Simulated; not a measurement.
# S2C8Na4, r2SCAN: a self-consistent calculation at fixed positions

Program: an electronic-structure code (development build), plane waves with its own PAW datasets. The cell is a known structure type with other elements put in, at an estimated volume. It was generated, and needn't be a real material.

## Input

Lengths are in Å, energies in eV and positions fractional. Keys for the starting density, mixing and convergence are left out.

```yaml
crystal:
  lattice:
    - [-2.99921, 0.0, 4.997701]
    - [2.99921, 0.0, 4.997701]
    - [2.99921, 6.191189, 0.0]
  atoms:
    - { symbol: S, position: [0.125, 0.125, 0.25] }
    - { symbol: S, position: [0.875, 0.875, 0.75] }
    - { symbol: C, position: [0.3036, 0.1386, 0.1018] }
    - { symbol: C, position: [0.1386, 0.3036, 0.3982] }
    - { symbol: C, position: [0.2596, 0.7982, 0.3982] }
    - { symbol: C, position: [0.7982, 0.2596, 0.1018] }
    - { symbol: C, position: [0.6964, 0.8614, 0.8982] }
    - { symbol: C, position: [0.8614, 0.6964, 0.6018] }
    - { symbol: C, position: [0.7404, 0.2018, 0.6018] }
    - { symbol: C, position: [0.2018, 0.7404, 0.8982] }
    - { symbol: Na, position: [0.441, 0.441, 0.25] }
    - { symbol: Na, position: [0.809, 0.809, 0.25] }
    - { symbol: Na, position: [0.559, 0.559, 0.75] }
    - { symbol: Na, position: [0.191, 0.191, 0.75] }
kpoints:
  mp_grid: { grid: [4, 4, 3], shift: [0.0, 0.0, 0.0] }
magnetization:
  spin_polarized: false
scf:
  occupations: { method: fermi_dirac }
  lower_state_search: "off"
hamiltonian:
  pseudopotentials: { kind: paw }
  xc: r2scan
basis:
  ecutwfc: 500
```

## Result

- Free energy: -9748.6150 eV per cell, -696.3296 eV per atom (its zero depends on the PAW datasets)
- Energy extrapolated to zero smearing: -9748.5112 eV per cell
- Valence electrons: 80
- k-points at the start of the run: 17
- Spin: not polarised

Electrons near each atom are the smooth valence density's integral over a sphere (radii in Å: S 1.32, C 1.06, Na 1.40). The spheres may overlap, only waves up to 11 Å⁻¹ are summed, and the values aren't ionic charges.

| Atom | Electrons |
|---|---|
| S 1 | 7.59 |
| S 2 | 7.59 |
| C 3 | 3.71 |
| C 4 | 3.71 |
| C 5 | 3.72 |
| C 6 | 3.72 |
| C 7 | 3.71 |
| C 8 | 3.71 |
| C 9 | 3.72 |
| C 10 | 3.72 |
| Na 11 | 8.59 |
| Na 12 | 8.59 |
| Na 13 | 8.59 |
| Na 14 | 8.59 |

Long-wave Fourier components of the smooth valence density, as its integral over the cell times exp(-iG·r), in electrons:

| h k l | d, Å | Re | Im |
|---|---|---|---|
| 0 1 0 | 4.750 | 0.45 | 0.00 |
| 0 1 1 | 4.750 | -0.45 | 0.00 |
| 1 0 0 | 4.750 | 0.45 | 0.00 |
| 1 0 -1 | 4.750 | 0.45 | 0.00 |
| 1 1 1 | 3.889 | 8.01 | 0.00 |
| 1 1 -1 | 3.889 | -8.01 | 0.00 |
| 0 1 2 | 3.219 | -3.83 | 0.00 |
| 0 1 -1 | 3.219 | 3.83 | 0.00 |
| 1 0 1 | 3.219 | -3.83 | 0.00 |
| 1 0 -2 | 3.219 | -3.83 | 0.00 |
| 0 0 2 | 3.096 | -26.3 | 0.00 |
| 1 2 0 | 2.835 | -23.6 | 0.00 |
| 1 2 1 | 2.835 | -23.6 | 0.00 |
| 2 1 0 | 2.835 | -23.6 | 0.00 |

This state isn't known to be the ground state.
